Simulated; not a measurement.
# H6Cs2Be2, PBEsol: a self-consistent calculation at fixed positions

Program: an electronic-structure code (development build), plane waves with its own PAW datasets. The cell is disordered. It was generated, and needn't be a real material.

## Input

Lengths are in Å, energies in eV and positions fractional. Keys for the starting density, mixing and convergence are left out.

```yaml
crystal:
  lattice:
    - [6.736883, -0.059206, 1.264287]
    - [-0.120314, 6.146927, 0.06966]
    - [0.931315, 0.63073, 6.297696]
  atoms:
    - { symbol: H, position: [0.97677, 0.835661, 0.167522] }
    - { symbol: H, position: [0.894907, 0.232335, 0.107608] }
    - { symbol: Cs, position: [0.178859, 0.95713, 0.630618] }
    - { symbol: Cs, position: [0.562018, 0.573821, 0.06012] }
    - { symbol: H, position: [0.479272, 0.062589, 0.13838] }
    - { symbol: H, position: [0.352034, 0.149231, 0.973352] }
    - { symbol: H, position: [0.640912, 0.056483, 0.280204] }
    - { symbol: H, position: [0.86951, 0.053041, 0.363422] }
    - { symbol: Be, position: [0.662843, 0.300995, 0.564117] }
    - { symbol: Be, position: [0.005053, 0.48995, 0.241952] }
kpoints:
  mp_grid: { grid: [3, 3, 3], shift: [0.0, 0.0, 0.0] }
magnetization:
  spin_polarized: false
scf:
  occupations: { method: fermi_dirac }
  lower_state_search: "off"
hamiltonian:
  pseudopotentials: { kind: paw }
  xc: pbesol
basis:
  ecutwfc: 420
```

## Result

- Free energy: -11436.3043 eV per cell, -1143.6304 eV per atom (its zero depends on the PAW datasets)
- Energy extrapolated to zero smearing: -11436.2451 eV per cell
- Valence electrons: 28
- k-points at the start of the run: 14
- Spin: not polarised

Electrons near each atom are the smooth valence density's integral over a sphere (radii in Å: H 0.66, Cs 1.40, Be 1.31). The spheres may overlap, only waves up to 11 Å⁻¹ are summed, and the values aren't ionic charges.

| Atom | Electrons |
|---|---|
| H 1 | 0.49 |
| H 2 | 0.50 |
| Cs 3 | 6.67 |
| Cs 4 | 6.67 |
| H 5 | 0.47 |
| H 6 | 0.49 |
| H 7 | 0.47 |
| H 8 | 0.47 |
| Be 9 | 1.10 |
| Be 10 | 1.11 |

Long-wave Fourier components of the smooth valence density, as its integral over the cell times exp(-iG·r), in electrons:

| h k l | d, Å | Re | Im |
|---|---|---|---|
| 1 0 0 | 6.472 | -2.35 | -1.01 |
| 0 1 0 | 6.101 | 2.42 | 1.32 |
| 0 0 1 | 6.008 | 2.40 | -2.12 |
| 1 0 1 | 5.370 | -0.59 | 5.80 |
| 1 -1 0 | 4.589 | 3.82 | -5.73 |
| 0 1 1 | 4.568 | -7.35 | 5.14 |
| 1 1 0 | 4.304 | 6.31 | -6.00 |
| 1 1 1 | 4.147 | 1.48 | 0.51 |
| 0 1 -1 | 4.042 | -5.94 | -2.48 |
| 1 -1 1 | 3.924 | 7.94 | 2.97 |
| 1 0 -1 | 3.821 | -9.78 | 1.32 |
| 1 -1 -1 | 3.421 | -0.60 | 1.64 |
| 2 0 1 | 3.345 | 6.85 | -3.33 |
| 2 0 0 | 3.236 | 1.85 | -3.78 |

This state isn't known to be the ground state.
